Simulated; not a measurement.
# H2La, r2SCAN: a self-consistent calculation at fixed positions

Program: an electronic-structure code (development build), plane waves with its own PAW datasets. The cell is a known structure type with other elements put in, then strained and with its atoms displaced. It was generated, and needn't be a real material.

## Input

Lengths are in Å, energies in eV and positions fractional. Keys for the starting density, mixing and convergence are left out.

```yaml
crystal:
  lattice:
    - [0.037545, 2.674504, 2.6952]
    - [2.668957, 0.037726, 2.695019]
    - [2.696043, 2.701408, 0.01064]
  atoms:
    - { symbol: H, position: [0.281153, 0.231092, 0.251954] }
    - { symbol: H, position: [0.769307, 0.744495, 0.734897] }
    - { symbol: La, position: [0.982922, 0.978741, 0.005923] }
kpoints:
  mp_grid: { grid: [6, 6, 6], shift: [0.0, 0.0, 0.0] }
magnetization:
  spin_polarized: false
scf:
  occupations: { method: fermi_dirac }
  lower_state_search: "off"
hamiltonian:
  pseudopotentials: { kind: paw }
  xc: r2scan
basis:
  ecutwfc: 500
```

## Result

- Free energy: -6298.3889 eV per cell, -2099.4630 eV per atom (its zero depends on the PAW datasets)
- Energy extrapolated to zero smearing: -6298.3807 eV per cell
- Valence electrons: 13
- k-points at the start of the run: 112
- Spin: not polarised

Electrons near each atom are the smooth valence density's integral over a sphere (radii in Å: H 0.66, La 1.40). The spheres may overlap, only waves up to 11 Å⁻¹ are summed, and the values aren't ionic charges.

| Atom | Electrons |
|---|---|
| H 1 | 0.74 |
| H 2 | 0.73 |
| La 3 | 8.30 |

Long-wave Fourier components of the smooth valence density, as its integral over the cell times exp(-iG·r), in electrons:

| h k l | d, Å | Re | Im |
|---|---|---|---|
| 1 1 1 | 3.121 | 4.24 | 0.84 |
| 0 0 1 | 3.105 | 4.12 | -0.16 |
| 1 0 0 | 3.063 | 4.03 | 0.43 |
| 0 1 0 | 3.062 | 4.15 | 0.55 |
| 1 1 0 | 2.690 | 1.74 | 0.92 |
| 1 0 1 | 2.668 | 1.80 | 0.40 |
| 0 1 1 | 2.663 | 1.77 | 0.14 |
| 1 1 2 | 1.908 | 2.13 | 0.20 |
| 2 1 1 | 1.898 | 2.03 | 0.16 |
| 1 2 1 | 1.896 | 2.03 | 0.41 |
| 0 1 -1 | 1.891 | 2.06 | 0.22 |
| 1 0 -1 | 1.889 | 2.04 | -0.03 |
| 1 -1 0 | 1.863 | 1.94 | -0.24 |
| 2 2 1 | 1.627 | 0.32 | 0.16 |

This state isn't known to be the ground state.
